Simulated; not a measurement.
# Zn4Si2O8, a composed functional: a self-consistent calculation at fixed positions

Program: an electronic-structure code (development build), plane waves with its own PAW datasets. The cell is disordered. It was generated, and needn't be a real material. It carries a charge of +2 e.

## Input

Lengths are in Å, energies in eV and positions fractional. Keys for the starting density, mixing and convergence are left out.

```yaml
crystal:
  lattice:
    - [4.597034, 0.305275, -0.67173]
    - [0.698766, 5.484284, 0.358326]
    - [0.892618, -0.075174, 6.278982]
  atoms:
    - { symbol: Zn, position: [0.656759, 0.878677, 0.528856] }
    - { symbol: Zn, position: [0.284969, 0.922171, 0.900524] }
    - { symbol: Zn, position: [0.73211, 0.17117, 0.871675] }
    - { symbol: Zn, position: [0.842759, 0.661588, 0.913314] }
    - { symbol: Si, position: [0.717229, 0.46121, 0.346249] }
    - { symbol: Si, position: [0.389221, 0.175277, 0.218985] }
    - { symbol: O, position: [0.383483, 0.5804, 0.618927] }
    - { symbol: O, position: [0.43619, 0.537217, 0.060901] }
    - { symbol: O, position: [0.212133, 0.818082, 0.400649] }
    - { symbol: O, position: [0.972897, 0.404564, 0.64374] }
    - { symbol: O, position: [0.355599, 0.253479, 0.559009] }
    - { symbol: O, position: [0.051323, 0.065748, 0.583318] }
    - { symbol: O, position: [0.944029, 0.088919, 0.269801] }
    - { symbol: O, position: [0.25648, 0.374445, 0.860346] }
kpoints:
  mp_grid: { grid: [4, 4, 3], shift: [0.0, 0.5, 0.5] }
magnetization:
  spin_polarized: false
scf:
  occupations: { method: cold, width: 0.0282 }
  lower_state_search: "off"
hamiltonian:
  pseudopotentials: { kind: paw }
  xc: { exchange: r2scan, correlation: pbe }
total_charge: 2
basis:
  ecutwfc: 500
```

## Result

- Free energy: -19112.5463 eV per cell, -1365.1819 eV per atom (its zero depends on the PAW datasets)
- Energy extrapolated to zero smearing: -19112.5460 eV per cell
- Valence electrons: 102
- k-points at the start of the run: 24
- Spin: not polarised

Electrons near each atom are the smooth valence density's integral over a sphere (radii in Å: Zn 1.40, Si 1.40, O 0.95). The spheres may overlap, only waves up to 11 Å⁻¹ are summed, and the values aren't ionic charges.

| Atom | Electrons |
|---|---|
| Zn 1 | 10.95 |
| Zn 2 | 10.91 |
| Zn 3 | 10.90 |
| Zn 4 | 10.88 |
| Si 5 | 2.79 |
| Si 6 | 2.88 |
| O 7 | 5.31 |
| O 8 | 5.45 |
| O 9 | 5.29 |
| O 10 | 5.41 |
| O 11 | 5.37 |
| O 12 | 5.34 |
| O 13 | 5.43 |
| O 14 | 5.37 |

Long-wave Fourier components of the smooth valence density, as the integral over the cell of the density times exp(-iG·r), in electrons:

| h k l | d, Å | Re | Im |
|---|---|---|---|
| 0 0 1 | 6.326 | -0.25 | 22.9 |
| 0 1 0 | 5.436 | 8.35 | 0.49 |
| 1 0 0 | 4.579 | -1.26 | -1.28 |
| 0 1 1 | 4.278 | -4.34 | -2.90 |
| 0 1 -1 | 3.983 | -9.66 | 2.91 |
| 1 1 0 | 3.863 | 3.13 | -2.09 |
| 1 0 -1 | 3.741 | 0.46 | 2.48 |
| 1 0 1 | 3.679 | -1.27 | 2.51 |
| 1 1 1 | 3.352 | 3.46 | -8.85 |
| 1 1 -1 | 3.245 | 5.44 | 9.61 |
| 1 -1 0 | 3.226 | 3.31 | 5.63 |
| 0 0 2 | 3.163 | 17.2 | 12.8 |
| 1 -1 -1 | 2.940 | -5.38 | -8.12 |
| 0 1 2 | 2.824 | -2.08 | 21.9 |

This state isn't known to be the ground state.
